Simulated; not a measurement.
# Fe6As2, r2SCAN: a self-consistent calculation at fixed positions

Program: an electronic-structure code (development build), plane waves with its own PAW datasets. The cell is a known structure type with other elements put in, then strained and with its atoms displaced. It was generated, and needn't be a real material.

## Input

Lengths are in Å, energies in eV and positions fractional. Keys for the starting density, mixing and convergence are left out.

```yaml
crystal:
  lattice:
    - [5.288112, -0.001605, 0.009457]
    - [-2.645446, 4.530347, 0.011383]
    - [0.007724, 0.015196, 4.043709]
  atoms:
    - { symbol: Fe, position: [0.856817, 0.68971, 0.264852] }
    - { symbol: Fe, position: [0.153711, 0.835446, 0.765761] }
    - { symbol: Fe, position: [0.326981, 0.162303, 0.249801] }
    - { symbol: Fe, position: [0.174789, 0.331817, 0.768962] }
    - { symbol: Fe, position: [0.849326, 0.185725, 0.26267] }
    - { symbol: Fe, position: [0.678861, 0.836085, 0.751416] }
    - { symbol: As, position: [0.329496, 0.669486, 0.248187] }
    - { symbol: As, position: [0.674517, 0.350359, 0.761423] }
kpoints:
  mp_grid: { grid: [4, 4, 5], shift: [0.0, 0.5, 0.5] }
magnetization:
  spin_polarized: false
scf:
  occupations: { method: fermi_dirac }
  lower_state_search: "off"
hamiltonian:
  pseudopotentials: { kind: paw }
  xc: r2scan
basis:
  ecutwfc: 500
```

## Result

- Free energy: -36638.9199 eV per cell, -4579.8650 eV per atom (its zero depends on the PAW datasets)
- Energy extrapolated to zero smearing: -36638.6429 eV per cell
- Valence electrons: 126
- k-points at the start of the run: 40
- Spin: not polarised

Electrons near each atom are the smooth valence density's integral over a sphere (radii in Å: Fe 1.40, As 1.40). The spheres may overlap, only waves up to 11 Å⁻¹ are summed, and the values aren't ionic charges.

| Atom | Electrons |
|---|---|
| Fe 1 | 16.07 |
| Fe 2 | 16.07 |
| Fe 3 | 16.02 |
| Fe 4 | 16.02 |
| Fe 5 | 15.98 |
| Fe 6 | 15.97 |
| As 7 | 14.46 |
| As 8 | 14.46 |

Long-wave Fourier components of the smooth valence density, as its integral over the cell times exp(-iG·r), in electrons:

| h k l | d, Å | Re | Im |
|---|---|---|---|
| 1 -1 0 | 4.568 | 4.07 | -2.14 |
| 1 0 0 | 4.566 | 6.81 | -1.26 |
| 0 1 0 | 4.529 | 1.64 | 0.87 |
| 0 0 1 | 4.044 | 1.72 | -0.09 |
| 1 0 1 | 3.038 | -0.84 | -4.68 |
| 1 -1 -1 | 3.029 | 1.17 | -3.37 |
| 0 1 1 | 3.027 | -3.05 | -1.98 |
| 1 -1 1 | 3.027 | -1.37 | 2.91 |
| 1 0 -1 | 3.017 | 0.09 | -1.63 |
| 0 1 -1 | 3.006 | 2.10 | 0.40 |
| 2 -1 0 | 2.644 | -2.69 | -2.23 |
| 1 -2 0 | 2.623 | -2.64 | -1.93 |
| 1 1 0 | 2.622 | -2.65 | 0.81 |
| 2 -2 0 | 2.284 | -35.6 | -1.11 |

This state isn't known to be the ground state.
